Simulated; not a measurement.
# Cu2F8Na4, r2SCAN: a self-consistent calculation at fixed positions

Program: an electronic-structure code (development build), plane waves with its own PAW datasets. The cell is a slab in vacuum. It was generated, and needn't be a real material.

## Input

Lengths are in Å, energies in eV and positions fractional. Keys for the starting density, mixing and convergence are left out.

```yaml
crystal:
  lattice:
    - [9.293292, 0.0, 0.0]
    - [0.210922, 5.778586, 0.0]
    - [0.0, 0.0, 12.755539]
  atoms:
    - { symbol: Cu, position: [0.990361, 0.057542, 0.197542] }
    - { symbol: Cu, position: [0.510311, 0.508949, 0.189164] }
    - { symbol: F, position: [0.466264, 0.230791, 0.076209] }
    - { symbol: F, position: [0.960007, 0.226821, 0.050493] }
    - { symbol: F, position: [0.543413, 0.739888, 0.049929] }
    - { symbol: F, position: [0.049057, 0.796496, 0.095778] }
    - { symbol: Na, position: [0.190031, 0.398984, 0.069535] }
    - { symbol: Na, position: [0.686383, 0.124807, 0.079001] }
    - { symbol: Na, position: [0.814716, 0.567418, 0.046174] }
    - { symbol: Na, position: [0.312791, 0.914711, 0.073901] }
    - { symbol: F, position: [0.186149, 0.155458, 0.204569] }
    - { symbol: F, position: [0.684335, 0.403956, 0.209296] }
    - { symbol: F, position: [0.840744, 0.894543, 0.185717] }
    - { symbol: F, position: [0.327158, 0.659992, 0.194419] }
kpoints:
  mp_grid: { grid: [2, 3, 1], shift: [0.0, 0.5, 0.0] }
magnetization:
  spin_polarized: false
scf:
  occupations: { method: fermi_dirac }
  lower_state_search: "off"
hamiltonian:
  pseudopotentials: { kind: paw }
  xc: r2scan
basis:
  ecutwfc: 500
```

## Result

- Free energy: -25699.5913 eV per cell, -1835.6851 eV per atom (its zero depends on the PAW datasets)
- Energy extrapolated to zero smearing: -25699.4524 eV per cell
- Valence electrons: 130
- k-points at the start of the run: 4
- Spin: not polarised

Electrons near each atom are the smooth valence density's integral over a sphere (radii in Å: Cu 1.40, F 0.96, Na 1.40). The spheres may overlap, only waves up to 11 Å⁻¹ are summed, and the values aren't ionic charges.

| Atom | Electrons |
|---|---|
| Cu 1 | 18.99 |
| Cu 2 | 18.91 |
| F 3 | 6.70 |
| F 4 | 6.70 |
| F 5 | 6.67 |
| F 6 | 6.68 |
| Na 7 | 8.22 |
| Na 8 | 8.35 |
| Na 9 | 8.15 |
| Na 10 | 8.33 |
| F 11 | 6.70 |
| F 12 | 6.77 |
| F 13 | 6.77 |
| F 14 | 6.71 |

Long-wave Fourier components of the smooth valence density, as the integral over the cell of the density times exp(-iG·r), in electrons:

| h k l | d, Å | Re | Im |
|---|---|---|---|
| 0 0 1 | 12.755 | 78.6 | -87.2 |
| 1 0 0 | 9.287 | 0.13 | 1.77 |
| 1 0 1 | 7.508 | -0.84 | 0.80 |
| 1 0 -1 | 7.508 | -0.85 | 1.90 |
| 0 0 2 | 6.378 | -9.46 | -83.2 |
| 0 1 0 | 5.779 | 1.03 | -7.82 |
| 0 1 1 | 5.264 | -5.41 | -5.10 |
| 0 1 -1 | 5.264 | 6.52 | -1.94 |
| 1 0 2 | 5.257 | -2.75 | 2.20 |
| 1 0 -2 | 5.257 | -0.57 | 0.12 |
| 1 1 0 | 4.989 | 35.1 | -11.4 |
| 1 -1 0 | 4.828 | 30.7 | 4.58 |
| 1 1 1 | 4.646 | 1.91 | -42.2 |
| 1 1 -1 | 4.646 | 14.5 | 30.7 |

This state isn't known to be the ground state.
